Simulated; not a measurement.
# K2H8B2, a composed functional: a self-consistent calculation at fixed positions

Program: an electronic-structure code (development build), plane waves with its own PAW datasets. The cell is strained, with displaced atoms. It was generated, and needn't be a real material.

## Input

Lengths are in Å, energies in eV and positions fractional. Keys for the starting density, mixing and convergence are left out.

```yaml
crystal:
  lattice:
    - [4.655506, -0.036639, -0.018196]
    - [-0.036639, 4.662065, -0.028885]
    - [-0.025527, -0.040523, 6.503658]
  atoms:
    - { symbol: K, position: [0.75664, 0.249324, 0.263406] }
    - { symbol: K, position: [0.25379, 0.758953, 0.759152] }
    - { symbol: H, position: [0.268422, 0.53879, 0.137837] }
    - { symbol: H, position: [0.958795, 0.260653, 0.638401] }
    - { symbol: H, position: [0.23794, 0.951994, 0.14587] }
    - { symbol: H, position: [0.519861, 0.249843, 0.641754] }
    - { symbol: H, position: [0.747164, 0.461882, 0.845071] }
    - { symbol: H, position: [0.46255, 0.745565, 0.352123] }
    - { symbol: H, position: [0.749857, 0.035021, 0.84504] }
    - { symbol: H, position: [0.028264, 0.754138, 0.351542] }
    - { symbol: B, position: [0.756867, 0.240327, 0.749385] }
    - { symbol: B, position: [0.263836, 0.751717, 0.23721] }
kpoints:
  mp_grid: { grid: [4, 4, 3], shift: [0.0, 0.5, 0.5] }
magnetization:
  spin_polarized: false
scf:
  occupations: { method: fermi_dirac, width: 0.0111 }
  lower_state_search: "off"
hamiltonian:
  pseudopotentials: { kind: paw }
  xc: { exchange: r2scan, correlation: pbesol }
basis:
  ecutwfc: 500
```

## Result

- Free energy: -3540.7439 eV per cell, -295.0620 eV per atom (its zero depends on the PAW datasets)
- Energy extrapolated to zero smearing: -3540.7439 eV per cell
- Valence electrons: 32
- k-points at the start of the run: 24
- Spin: not polarised

Electrons near each atom are the smooth valence density's integral over a sphere (radii in Å: K 1.40, H 0.66, B 1.15). The spheres may overlap, only waves up to 11 Å⁻¹ are summed, and the values aren't ionic charges.

| Atom | Electrons |
|---|---|
| K 1 | 7.83 |
| K 2 | 7.83 |
| H 3 | 0.82 |
| H 4 | 0.81 |
| H 5 | 0.87 |
| H 6 | 0.74 |
| H 7 | 0.81 |
| H 8 | 0.82 |
| H 9 | 0.85 |
| H 10 | 0.73 |
| B 11 | 3.63 |
| B 12 | 3.67 |

Long-wave Fourier components of the smooth valence density, as its integral over the cell times exp(-iG·r), in electrons:

| h k l | d, Å | Re | Im |
|---|---|---|---|
| 0 0 1 | 6.503 | -0.11 | 0.05 |
| 0 1 0 | 4.661 | 0.49 | 0.08 |
| 1 0 0 | 4.655 | -0.04 | -0.01 |
| 0 1 -1 | 3.811 | 4.88 | 0.80 |
| 1 0 -1 | 3.800 | -5.10 | -0.94 |
| 1 0 1 | 3.771 | 4.92 | -1.30 |
| 0 1 1 | 3.766 | -4.87 | 1.50 |
| 1 -1 0 | 3.320 | -15.7 | 0.32 |
| 1 1 0 | 3.268 | 15.7 | -0.73 |
| 0 0 2 | 3.252 | -15.6 | 1.14 |
| 1 -1 1 | 2.961 | 0.41 | -0.08 |
| 1 -1 -1 | 2.953 | -0.32 | 0.12 |
| 1 1 -1 | 2.937 | 0.14 | 0.20 |
| 1 1 1 | 2.903 | 0.17 | -0.18 |

This state isn't known to be the ground state.
